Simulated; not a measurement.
# Sn2Cl2O6H2, a composed functional: a self-consistent calculation at fixed positions

Program: an electronic-structure code (development build), plane waves with its own PAW datasets. The cell is a known structure type with other elements put in, at an estimated volume. It was generated, and needn't be a real material.

## Input

Lengths are in Å, energies in eV and positions fractional. Keys for the starting density, mixing and convergence are left out.

```yaml
crystal:
  lattice:
    - [4.82498, 0.0, 4.150056]
    - [3.655845, -6.379296, 0.0]
    - [2.48671, 0.0, -4.150056]
  atoms:
    - { symbol: Sn, position: [0.75608, 0.27076, 0.82781] }
    - { symbol: Sn, position: [0.02684, 0.72924, 0.59857] }
    - { symbol: Cl, position: [0.36444, 0.27832, 0.25664] }
    - { symbol: Cl, position: [0.64276, 0.72168, 0.03496] }
    - { symbol: O, position: [0.5957, 0.1586, 0.1785] }
    - { symbol: O, position: [0.7543, 0.8414, 0.8371] }
    - { symbol: O, position: [0.1453, 0.4368, 0.9722] }
    - { symbol: O, position: [0.5821, 0.5632, 0.909] }
    - { symbol: O, position: [0.4087, 0.3864, 0.4878] }
    - { symbol: O, position: [0.7951, 0.6136, 0.3742] }
    - { symbol: H, position: [0.266069, 0.142695, 0.379475] }
    - { symbol: H, position: [0.408764, 0.857305, 0.02217] }
kpoints:
  mp_grid: { grid: [3, 3, 4], shift: [0.0, 0.0, 0.5] }
magnetization:
  spin_polarized: false
scf:
  occupations: { method: fermi_dirac, width: 0.0102 }
  lower_state_search: "off"
hamiltonian:
  pseudopotentials: { kind: paw }
  xc: { exchange: r2scan, correlation: pbe }
basis:
  ecutwfc: 500
```

## Result

- Free energy: -17662.1671 eV per cell, -1471.8473 eV per atom (its zero depends on the PAW datasets)
- Energy extrapolated to zero smearing: -17662.1668 eV per cell
- Valence electrons: 80
- k-points at the start of the run: 18
- Spin: not polarised

Electrons near each atom are the smooth valence density's integral over a sphere (radii in Å: Sn 1.40, Cl 1.28, O 0.95, H 0.66). The spheres may overlap, only waves up to 11 Å⁻¹ are summed, and the values aren't ionic charges.

| Atom | Electrons |
|---|---|
| Sn 1 | 12.04 |
| Sn 2 | 12.04 |
| Cl 3 | 8.25 |
| Cl 4 | 8.25 |
| O 5 | 5.81 |
| O 6 | 5.81 |
| O 7 | 5.82 |
| O 8 | 5.82 |
| O 9 | 5.81 |
| O 10 | 5.81 |
| H 11 | 0.68 |
| H 12 | 0.68 |

Long-wave Fourier components of the smooth valence density, as its integral over the cell times exp(-iG·r), in electrons:

| h k l | d, Å | Re | Im |
|---|---|---|---|
| 0 1 0 | 6.379 | -16.7 | 0.00 |
| 1 0 0 | 5.629 | -4.74 | 17.6 |
| 1 1 0 | 5.629 | -4.74 | 17.6 |
| 0 0 1 | 4.466 | 6.60 | 8.31 |
| 0 1 1 | 4.466 | -6.60 | -8.32 |
| 1 2 0 | 3.520 | 4.76 | -10.2 |
| 1 -1 0 | 3.520 | 4.76 | -10.2 |
| 1 1 -1 | 3.479 | -0.56 | -22.9 |
| 1 -1 -1 | 3.479 | 0.56 | 22.9 |
| 0 2 0 | 3.190 | -19.0 | 0.00 |
| 0 1 -1 | 3.174 | 6.24 | -3.99 |
| 0 2 1 | 3.174 | -6.24 | -4.00 |
| 2 1 0 | 3.136 | 5.53 | 9.98 |
| 1 0 1 | 3.081 | -16.2 | 17.9 |

This state isn't known to be the ground state.
